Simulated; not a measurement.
# Al4I2La4, r2SCAN: a self-consistent calculation at fixed positions

Program: an electronic-structure code (development build), plane waves with its own PAW datasets. The cell matches entry 1535086 of the Crystallography Open Database, at 1.043 times its volume per atom.

## Input

Lengths are in Å, energies in eV and positions fractional. Keys for the starting density, mixing and convergence are left out.

```yaml
crystal:
  lattice:
    - [4.433874, 0.0, 0.0]
    - [-2.216937, 3.839848, 0.0]
    - [0.0, 0.0, 17.85497]
  atoms:
    - { symbol: Al, position: [0.6667, 0.3333, 0.006] }
    - { symbol: Al, position: [0.3334, 0.6667, 0.506] }
    - { symbol: Al, position: [0.6667, 0.3333, 0.494] }
    - { symbol: Al, position: [0.3333, 0.6666, 0.994] }
    - { symbol: I, position: [0.3333, 0.6667, 0.25] }
    - { symbol: I, position: [0.6666, 0.3333, 0.75] }
    - { symbol: La, position: [0.0, 0.0, 0.11982] }
    - { symbol: La, position: [0.0, 0.0, 0.61982] }
    - { symbol: La, position: [0.0, 0.0, 0.38018] }
    - { symbol: La, position: [0.0, 0.0, 0.88018] }
kpoints:
  mp_grid: { grid: [5, 5, 1], shift: [0.0, 0.0, 0.0] }
magnetization:
  spin_polarized: false
scf:
  occupations: { method: cold, width: 0.0674 }
  lower_state_search: "off"
hamiltonian:
  pseudopotentials: { kind: paw }
  xc: r2scan
basis:
  ecutwfc: 500
```

## Result

- Free energy: -42285.6149 eV per cell, -4228.5615 eV per atom (its zero depends on the PAW datasets)
- Energy extrapolated to zero smearing: -42285.6142 eV per cell
- Valence electrons: 90
- k-points at the start of the run: 13
- Spin: not polarised

Electrons near each atom are the smooth valence density's integral over a sphere (radii in Å: Al 1.40, I 1.40, La 1.40). The spheres may overlap, only waves up to 11 Å⁻¹ are summed, and the values aren't ionic charges.

| Atom | Electrons |
|---|---|
| Al 1 | 2.18 |
| Al 2 | 2.18 |
| Al 3 | 2.18 |
| Al 4 | 2.18 |
| I 5 | 15.15 |
| I 6 | 15.15 |
| La 7 | 8.16 |
| La 8 | 8.16 |
| La 9 | 8.16 |
| La 10 | 8.16 |

Long-wave Fourier components of the smooth valence density, as its integral over the cell times exp(-iG·r), in electrons:

| h k l | d, Å | Re | Im |
|---|---|---|---|
| 0 0 2 | 8.928 | -18.7 | 0.00 |
| 0 0 4 | 4.464 | 5.81 | 0.00 |
| 0 1 0 | 3.840 | 7.96 | 0.00 |
| 1 0 0 | 3.840 | 7.95 | 0.00 |
| 1 -1 0 | 3.840 | 7.95 | 0.00 |
| 0 1 1 | 3.754 | 20.5 | 0.00 |
| 0 1 -1 | 3.754 | -20.5 | 0.00 |
| 1 0 1 | 3.754 | -20.5 | -0.01 |
| 1 0 -1 | 3.754 | 20.5 | 0.01 |
| 1 -1 1 | 3.754 | 20.5 | 0.01 |
| 1 -1 -1 | 3.754 | -20.5 | -0.01 |
| 0 1 2 | 3.527 | 11.0 | 0.00 |
| 0 1 -2 | 3.527 | 11.0 | 0.00 |
| 1 0 2 | 3.527 | 11.0 | 0.00 |

This state isn't known to be the ground state.
